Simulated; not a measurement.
# Tl4Ag2As2, PBE: a self-consistent calculation at fixed positions

Program: an electronic-structure code (development build), plane waves with its own PAW datasets. The cell is a known structure type with other elements put in, then strained and with its atoms displaced. It was generated, and needn't be a real material.

## Input

Lengths are in Å, energies in eV and positions fractional. Keys for the starting density, mixing and convergence are left out.

```yaml
crystal:
  lattice:
    - [4.694658, 4.103936, 0.001068]
    - [4.724551, -4.139637, -0.018445]
    - [0.011051, -0.01482, -5.962348]
  atoms:
    - { symbol: Tl, position: [0.719377, 0.93699, 0.727287] }
    - { symbol: Tl, position: [0.271739, 0.043966, 0.222829] }
    - { symbol: Tl, position: [0.9808, 0.672475, 0.31279] }
    - { symbol: Tl, position: [0.034512, 0.318866, 0.729372] }
    - { symbol: Ag, position: [0.510144, 0.482349, 0.989452] }
    - { symbol: Ag, position: [0.515298, 0.465621, 0.506776] }
    - { symbol: As, position: [0.207298, 0.774384, 0.733307] }
    - { symbol: As, position: [0.792436, 0.19792, 0.247282] }
kpoints:
  mp_grid: { grid: [3, 3, 3], shift: [0.0, 0.0, 0.0] }
magnetization:
  spin_polarized: false
scf:
  occupations: { method: fermi_dirac }
  lower_state_search: "off"
hamiltonian:
  pseudopotentials: { kind: paw }
  xc: pbe
basis:
  ecutwfc: 420
```

## Result

- Free energy: -70668.8603 eV per cell, -8833.6075 eV per atom (its zero depends on the PAW datasets)
- Energy extrapolated to zero smearing: -70668.8198 eV per cell
- Valence electrons: 120
- k-points at the start of the run: 14
- Spin: not polarised

Electrons near each atom are the smooth valence density's integral over a sphere (radii in Å: Tl 1.40, Ag 1.40, As 1.40). The spheres may overlap, only waves up to 11 Å⁻¹ are summed, and the values aren't ionic charges.

| Atom | Electrons |
|---|---|
| Tl 1 | 11.19 |
| Tl 2 | 11.19 |
| Tl 3 | 11.22 |
| Tl 4 | 11.19 |
| Ag 5 | 17.90 |
| Ag 6 | 17.92 |
| As 7 | 13.78 |
| As 8 | 13.79 |

Long-wave Fourier components of the smooth valence density, as its integral over the cell times exp(-iG·r), in electrons:

| h k l | d, Å | Re | Im |
|---|---|---|---|
| 0 1 0 | 6.226 | -16.4 | -4.02 |
| 1 0 0 | 6.181 | -8.97 | 1.60 |
| 0 0 1 | 5.962 | -6.42 | 2.56 |
| 1 1 0 | 4.710 | 35.8 | 4.26 |
| 0 1 1 | 4.319 | -11.2 | -6.74 |
| 1 0 -1 | 4.294 | -13.1 | -0.39 |
| 0 1 -1 | 4.293 | 15.3 | 1.03 |
| 1 0 1 | 4.288 | 3.23 | -3.79 |
| 1 -1 0 | 4.122 | 6.32 | -5.19 |
| 1 1 1 | 3.702 | -0.57 | -5.63 |
| 1 1 -1 | 3.689 | 3.85 | -4.77 |
| 1 -1 -1 | 3.398 | 21.2 | -0.21 |
| 1 -1 1 | 3.383 | -16.0 | 3.80 |
| 0 2 0 | 3.113 | 8.97 | 5.99 |

This state isn't known to be the ground state.
